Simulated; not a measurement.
# K2AgAuCl6, r2SCAN: a self-consistent calculation at fixed positions

Program: an electronic-structure code (development build), plane waves with its own PAW datasets. The cell is a known structure type with other elements put in, then strained and with its atoms displaced. It was generated, and needn't be a real material.

## Input

Lengths are in Å, energies in eV and positions fractional. Keys for the starting density, mixing and convergence are left out.

```yaml
crystal:
  lattice:
    - [-0.016118, 5.101542, 5.118108]
    - [5.118592, -0.023617, 5.125608]
    - [5.085866, 5.076315, 0.009109]
  atoms:
    - { symbol: K, position: [0.275751, 0.251321, 0.225754] }
    - { symbol: K, position: [0.760395, 0.724162, 0.743099] }
    - { symbol: Ag, position: [0.502157, 0.509013, 0.521041] }
    - { symbol: Au, position: [0.986941, 0.006791, 0.985465] }
    - { symbol: Cl, position: [0.78759, 0.213161, 0.270077] }
    - { symbol: Cl, position: [0.216925, 0.763829, 0.231661] }
    - { symbol: Cl, position: [0.222382, 0.760732, 0.777455] }
    - { symbol: Cl, position: [0.76564, 0.238772, 0.75483] }
    - { symbol: Cl, position: [0.241935, 0.232283, 0.778383] }
    - { symbol: Cl, position: [0.766204, 0.755783, 0.233708] }
kpoints:
  mp_grid: { grid: [3, 3, 3], shift: [0.0, 0.0, 0.5] }
magnetization:
  spin_polarized: false
scf:
  occupations: { method: fermi_dirac, width: 0.0452 }
  lower_state_search: "off"
hamiltonian:
  pseudopotentials: { kind: paw }
  xc: r2scan
basis:
  ecutwfc: 500
```

## Result

- Free energy: -30364.7531 eV per cell, -3036.4753 eV per atom (its zero depends on the PAW datasets)
- Energy extrapolated to zero smearing: -30364.7449 eV per cell
- Valence electrons: 98
- k-points at the start of the run: 14
- Spin: not polarised

Electrons near each atom are the smooth valence density's integral over a sphere (radii in Å: K 1.40, Ag 1.40, Au 1.40, Cl 1.28). The spheres may overlap, only waves up to 11 Å⁻¹ are summed, and the values aren't ionic charges.

| Atom | Electrons |
|---|---|
| K 1 | 7.77 |
| K 2 | 7.77 |
| Ag 3 | 17.86 |
| Au 4 | 17.98 |
| Cl 5 | 6.20 |
| Cl 6 | 6.22 |
| Cl 7 | 6.29 |
| Cl 8 | 6.31 |
| Cl 9 | 6.22 |
| Cl 10 | 6.25 |

Long-wave Fourier components of the smooth valence density, as its integral over the cell times exp(-iG·r), in electrons:

| h k l | d, Å | Re | Im |
|---|---|---|---|
| 0 1 0 | 5.924 | 1.93 | 0.31 |
| 1 0 0 | 5.913 | 3.98 | 1.63 |
| 1 1 1 | 5.888 | 2.41 | 5.67 |
| 0 0 1 | 5.874 | 3.25 | 3.65 |
| 1 1 0 | 5.117 | 29.2 | 0.94 |
| 0 1 1 | 5.110 | 29.1 | -3.60 |
| 1 0 1 | 5.101 | 28.6 | -3.18 |
| 1 -1 0 | 3.627 | 30.7 | -0.07 |
| 1 2 1 | 3.622 | 29.4 | -0.13 |
| 2 1 1 | 3.613 | 29.6 | -2.67 |
| 0 1 -1 | 3.612 | 29.9 | 0.80 |
| 1 0 -1 | 3.610 | 30.2 | -1.89 |
| 1 1 2 | 3.593 | 29.3 | 0.63 |
| 0 2 1 | 3.092 | -1.09 | 3.49 |

This state isn't known to be the ground state.
